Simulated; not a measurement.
# Mo8B4, r2SCAN: a self-consistent calculation at fixed positions

Program: an electronic-structure code (development build), plane waves with its own PAW datasets. The cell is disordered. It was generated, and needn't be a real material.

## Input

Lengths are in Å, energies in eV and positions fractional. Keys for the starting density, mixing and convergence are left out.

```yaml
crystal:
  lattice:
    - [5.164881, 0.543219, -0.012651]
    - [-0.154687, 4.990635, -0.060243]
    - [-0.054553, 0.089132, 6.145237]
  atoms:
    - { symbol: Mo, position: [0.823511, 0.0401, 0.483481] }
    - { symbol: Mo, position: [0.8416, 0.566548, 0.634765] }
    - { symbol: Mo, position: [0.594337, 0.402643, 0.243811] }
    - { symbol: Mo, position: [0.238213, 0.846156, 0.880516] }
    - { symbol: Mo, position: [0.310504, 0.595551, 0.530396] }
    - { symbol: Mo, position: [0.521935, 0.308669, 0.844718] }
    - { symbol: Mo, position: [0.808656, 0.969304, 0.074891] }
    - { symbol: Mo, position: [0.275924, 0.005967, 0.27091] }
    - { symbol: B, position: [0.826946, 0.550112, 0.989013] }
    - { symbol: B, position: [0.935386, 0.180545, 0.792526] }
    - { symbol: B, position: [0.299003, 0.114688, 0.606444] }
    - { symbol: B, position: [0.150755, 0.263329, 0.99684] }
kpoints:
  mp_grid: { grid: [4, 4, 3], shift: [0.5, 0.0, 0.5] }
magnetization:
  spin_polarized: false
scf:
  occupations: { method: gaussian, width: 0.0194 }
  lower_state_search: "off"
hamiltonian:
  pseudopotentials: { kind: paw }
  xc: r2scan
basis:
  ecutwfc: 500
```

## Result

- Free energy: -40357.4230 eV per cell, -3363.1186 eV per atom (its zero depends on the PAW datasets)
- Energy extrapolated to zero smearing: -40357.4225 eV per cell
- Valence electrons: 124
- k-points at the start of the run: 24
- Spin: not polarised

Electrons near each atom are the smooth valence density's integral over a sphere (radii in Å: Mo 1.40, B 1.15). The spheres may overlap, only waves up to 11 Å⁻¹ are summed, and the values aren't ionic charges.

| Atom | Electrons |
|---|---|
| Mo 1 | 13.04 |
| Mo 2 | 13.14 |
| Mo 3 | 13.11 |
| Mo 4 | 13.11 |
| Mo 5 | 13.08 |
| Mo 6 | 13.43 |
| Mo 7 | 13.19 |
| Mo 8 | 13.09 |
| B 9 | 3.11 |
| B 10 | 3.48 |
| B 11 | 3.05 |
| B 12 | 3.14 |

Long-wave Fourier components of the smooth valence density, as the integral over the cell of the density times exp(-iG·r), in electrons:

| h k l | d, Å | Re | Im |
|---|---|---|---|
| 0 0 1 | 6.146 | -2.85 | 2.98 |
| 1 0 0 | 5.179 | -6.62 | 4.00 |
| 0 1 0 | 4.980 | 7.00 | -3.05 |
| 1 0 -1 | 3.980 | -5.58 | -4.96 |
| 1 0 1 | 3.941 | -0.87 | 4.58 |
| 0 1 1 | 3.876 | 5.68 | -16.8 |
| 0 1 -1 | 3.863 | 15.2 | 8.57 |
| 1 1 0 | 3.730 | 24.9 | 6.49 |
| 1 -1 0 | 3.464 | 2.20 | -15.8 |
| 1 1 -1 | 3.195 | 3.17 | 3.44 |
| 1 1 1 | 3.182 | -1.90 | -3.14 |
| 0 0 2 | 3.073 | 2.67 | 0.68 |
| 1 -1 -1 | 3.030 | -0.50 | -3.02 |
| 1 -1 1 | 3.006 | 4.18 | -17.7 |

This state isn't known to be the ground state.
